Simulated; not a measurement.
# O6Ba2YRu, PBE: a self-consistent calculation at fixed positions

Program: an electronic-structure code (development build), plane waves with its own PAW datasets. The cell is strained, with displaced atoms. It was generated, and needn't be a real material.

## Input

Lengths are in Å, energies in eV and positions fractional. Keys for the starting density, mixing and convergence are left out.

```yaml
crystal:
  lattice:
    - [0.12424, 4.174559, 4.167863]
    - [4.200484, 0.092843, 4.19926]
    - [4.206663, 4.212135, 0.086665]
  atoms:
    - { symbol: O, position: [0.736972, 0.239442, 0.302972] }
    - { symbol: O, position: [0.257832, 0.7282, 0.25972] }
    - { symbol: O, position: [0.271304, 0.724298, 0.746487] }
    - { symbol: O, position: [0.720076, 0.276777, 0.745009] }
    - { symbol: O, position: [0.259548, 0.268178, 0.733945] }
    - { symbol: O, position: [0.713332, 0.748165, 0.275056] }
    - { symbol: Ba, position: [0.244865, 0.252906, 0.234163] }
    - { symbol: Ba, position: [0.724439, 0.747473, 0.751209] }
    - { symbol: "Y", position: [0.004974, 0.994859, 0.99682] }
    - { symbol: Ru, position: [0.493687, 0.51385, 0.495423] }
kpoints:
  mp_grid: { grid: [4, 4, 4], shift: [0.0, 0.0, 0.5] }
magnetization:
  spin_polarized: false
scf:
  occupations: { method: methfessel_paxton, width: 0.2572 }
  lower_state_search: "off"
hamiltonian:
  pseudopotentials: { kind: paw }
  xc: pbe
basis:
  ecutwfc: 420
```

## Result

- Free energy: -25039.9014 eV per cell, -2503.9901 eV per atom (its zero depends on the PAW datasets)
- Energy extrapolated to zero smearing: -25039.8911 eV per cell
- Valence electrons: 83
- k-points at the start of the run: 32
- Spin: not polarised

Electrons near each atom are the smooth valence density's integral over a sphere (radii in Å: O 0.95, Ba 1.40, Y 1.40, Ru 1.40). The spheres may overlap, only waves up to 11 Å⁻¹ are summed, and the values aren't ionic charges.

| Atom | Electrons |
|---|---|
| O 1 | 5.67 |
| O 2 | 5.70 |
| O 3 | 5.73 |
| O 4 | 5.68 |
| O 5 | 5.69 |
| O 6 | 5.72 |
| Ba 7 | 7.40 |
| Ba 8 | 7.40 |
| Y 9 | 9.31 |
| Ru 10 | 16.03 |

Long-wave Fourier components of the smooth valence density, as its integral over the cell times exp(-iG·r), in electrons:

| h k l | d, Å | Re | Im |
|---|---|---|---|
| 1 1 1 | 4.901 | -6.73 | 0.49 |
| 0 0 1 | 4.766 | -7.91 | 0.21 |
| 0 1 0 | 4.757 | -7.80 | 1.29 |
| 1 0 0 | 4.709 | -9.56 | -1.01 |
| 1 0 1 | 4.145 | 18.5 | -2.69 |
| 1 1 0 | 4.139 | 18.7 | -0.45 |
| 0 1 1 | 4.139 | 18.7 | -1.53 |
| 1 1 2 | 2.975 | 12.8 | 3.07 |
| 1 2 1 | 2.969 | 12.3 | 0.44 |
| 2 1 1 | 2.947 | 12.3 | -0.89 |
| 0 1 -1 | 2.910 | 11.7 | 1.25 |
| 1 0 -1 | 2.886 | 12.4 | -1.17 |
| 1 -1 0 | 2.884 | 12.0 | 3.14 |
| 1 2 2 | 2.541 | -0.33 | 0.66 |

This state isn't known to be the ground state.
